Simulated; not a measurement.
# BeCl4, BLYP: a self-consistent calculation at fixed positions

Program: an electronic-structure code (development build), plane waves with its own PAW datasets. The system is an isolated atom, molecule or cluster in a periodic box.

## Input

Lengths are in Å, energies in eV and positions fractional. Keys for the starting density, mixing and convergence are left out.

```yaml
crystal:
  lattice:
    - [14.700113, 0.0, 0.0]
    - [0.0, 14.700113, 0.0]
    - [0.0, 0.0, 14.700113]
  atoms:
    - { symbol: Be, position: [0.5, 0.5, 0.5] }
    - { symbol: Cl, position: [0.634725277, 0.5, 0.5] }
    - { symbol: Cl, position: [0.5, 0.634725277, 0.5] }
    - { symbol: Cl, position: [0.365274723, 0.5, 0.5] }
    - { symbol: Cl, position: [0.5, 0.365274723, 0.5] }
kpoints:
  mp_grid: { grid: [1, 1, 1], shift: [0.0, 0.0, 0.0] }
magnetization:
  spin_polarized: false
scf:
  occupations: { method: gaussian, width: 0.0942 }
  lower_state_search: "off"
hamiltonian:
  pseudopotentials: { kind: paw }
  xc: blyp
basis:
  ecutwfc: 420
```

## Result

- Free energy: -4433.6646 eV per cell, -886.7329 eV per atom (its zero depends on the PAW datasets)
- Energy extrapolated to zero smearing: -4433.6646 eV per cell
- Valence electrons: 30
- k-points at the start of the run: 1
- Spin: not polarised

Electrons near each atom are the smooth valence density's integral over a sphere (radii in Å: Be 1.31, Cl 1.28). The spheres may overlap, only waves up to 11 Å⁻¹ are summed, and the values aren't ionic charges.

| Atom | Electrons |
|---|---|
| Be 1 | 2.82 |
| Cl 2 | 6.10 |
| Cl 3 | 6.10 |
| Cl 4 | 6.10 |
| Cl 5 | 6.10 |

Long-wave Fourier components of the smooth valence density, as its integral over the cell times exp(-iG·r), in electrons:

| h k l | d, Å | Re | Im |
|---|---|---|---|
| 0 0 1 | 14.700 | -29.0 | 0.00 |
| 0 1 0 | 14.700 | -24.4 | 0.00 |
| 1 0 0 | 14.700 | -24.4 | 0.00 |
| 0 1 1 | 10.395 | 23.6 | 0.00 |
| 0 1 -1 | 10.395 | 23.6 | 0.00 |
| 1 0 1 | 10.395 | 23.6 | 0.00 |
| 1 0 -1 | 10.395 | 23.6 | 0.00 |
| 1 1 0 | 10.395 | 19.2 | 0.00 |
| 1 -1 0 | 10.395 | 19.2 | 0.00 |
| 1 1 1 | 8.487 | -18.6 | 0.00 |
| 1 1 -1 | 8.487 | -18.6 | 0.00 |
| 1 -1 1 | 8.487 | -18.6 | 0.00 |
| 1 -1 -1 | 8.487 | -18.6 | 0.00 |
| 0 0 2 | 7.350 | 26.3 | 0.00 |

This state isn't known to be the ground state.
